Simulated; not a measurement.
# RbGdS2, r2SCAN +U: a self-consistent calculation at fixed positions

Program: an electronic-structure code (development build), plane waves with its own PAW datasets. The cell is strained, with displaced atoms. It was generated, and needn't be a real material.

## Input

Lengths are in Å, energies in eV and positions fractional. Keys for the starting density, mixing and convergence are left out.

```yaml
crystal:
  lattice:
    - [4.061359, 0.009288, -0.022756]
    - [-2.022636, 3.472876, 0.003151]
    - [-2.070345, 1.136854, 7.519058]
  atoms:
    - { symbol: Rb, position: [0.018712, 0.968786, 0.996991] }
    - { symbol: Gd, position: [0.523826, 0.5077, 0.507525] }
    - { symbol: S, position: [0.224743, 0.759422, 0.692804] }
    - { symbol: S, position: [0.803264, 0.214725, 0.308208] }
kpoints:
  mp_grid: { grid: [5, 5, 3], shift: [0.0, 0.5, 0.5] }
magnetization:
  spin_polarized: true
scf:
  occupations: { method: fermi_dirac }
hamiltonian:
  pseudopotentials: { kind: paw }
  xc: r2scan
  hubbard:
    projectors: all-electron-ortho-atomic
    sites: [{ species: Gd, l: f, u: 6.83, j: 0.67 }]
basis:
  ecutwfc: 500
```

## Result

- Free energy: -14443.9772 eV per cell, -3610.9943 eV per atom (its zero depends on the PAW datasets)
- Energy extrapolated to zero smearing: -14443.9772 eV per cell
- Valence electrons: 39
- k-points at the start of the run: 38
- Spin: collinear
- Total spin moment of the cell: about 7.0 μB

Electrons near each atom are the smooth valence density's integral over a sphere (radii in Å: Rb 1.40, Gd 1.40, S 1.32). The spheres may overlap, only waves up to 11 Å⁻¹ are summed, and the values aren't ionic charges. The spin moments are the program's own, from other spheres that don't overlap.

| Atom | Electrons | Spin moment, μB |
|---|---|---|
| Rb 1 | 7.50 | 0.00 |
| Gd 2 | 15.68 | 6.99 |
| S 3 | 5.48 | -0.05 |
| S 4 | 5.44 | -0.05 |

Eigenvalues of the Hubbard occupation matrices (spin up; spin down):

- Gd 2 4f: 1.00 1.00 1.00 1.00 1.00 1.00 1.00; 0.00 0.00 0.00 0.00 0.01 0.01 0.01

Long-wave Fourier components of the smooth valence density, as its integral over the cell times exp(-iG·r), in electrons:

| h k l | d, Å | Re | Im |
|---|---|---|---|
| 0 0 1 | 7.510 | -12.2 | 0.89 |
| 0 0 2 | 3.755 | 11.9 | -0.92 |
| 1 0 0 | 3.466 | -4.84 | 0.99 |
| 1 -1 -1 | 3.462 | -7.04 | -0.96 |
| 0 1 0 | 3.439 | -5.72 | 1.60 |
| 1 0 -1 | 3.366 | 9.58 | -1.27 |
| 1 -1 0 | 3.336 | 9.87 | -1.59 |
| 0 1 1 | 3.318 | 9.59 | -0.56 |
| 1 -1 -2 | 2.983 | 19.3 | -2.33 |
| 1 0 1 | 2.965 | 18.5 | -2.80 |
| 0 1 -1 | 2.965 | 19.0 | 1.12 |
| 1 0 -2 | 2.787 | -3.81 | -0.22 |
| 1 -1 1 | 2.754 | -2.89 | -0.20 |
| 0 1 2 | 2.747 | -3.40 | 2.42 |

This state isn't known to be the ground state.
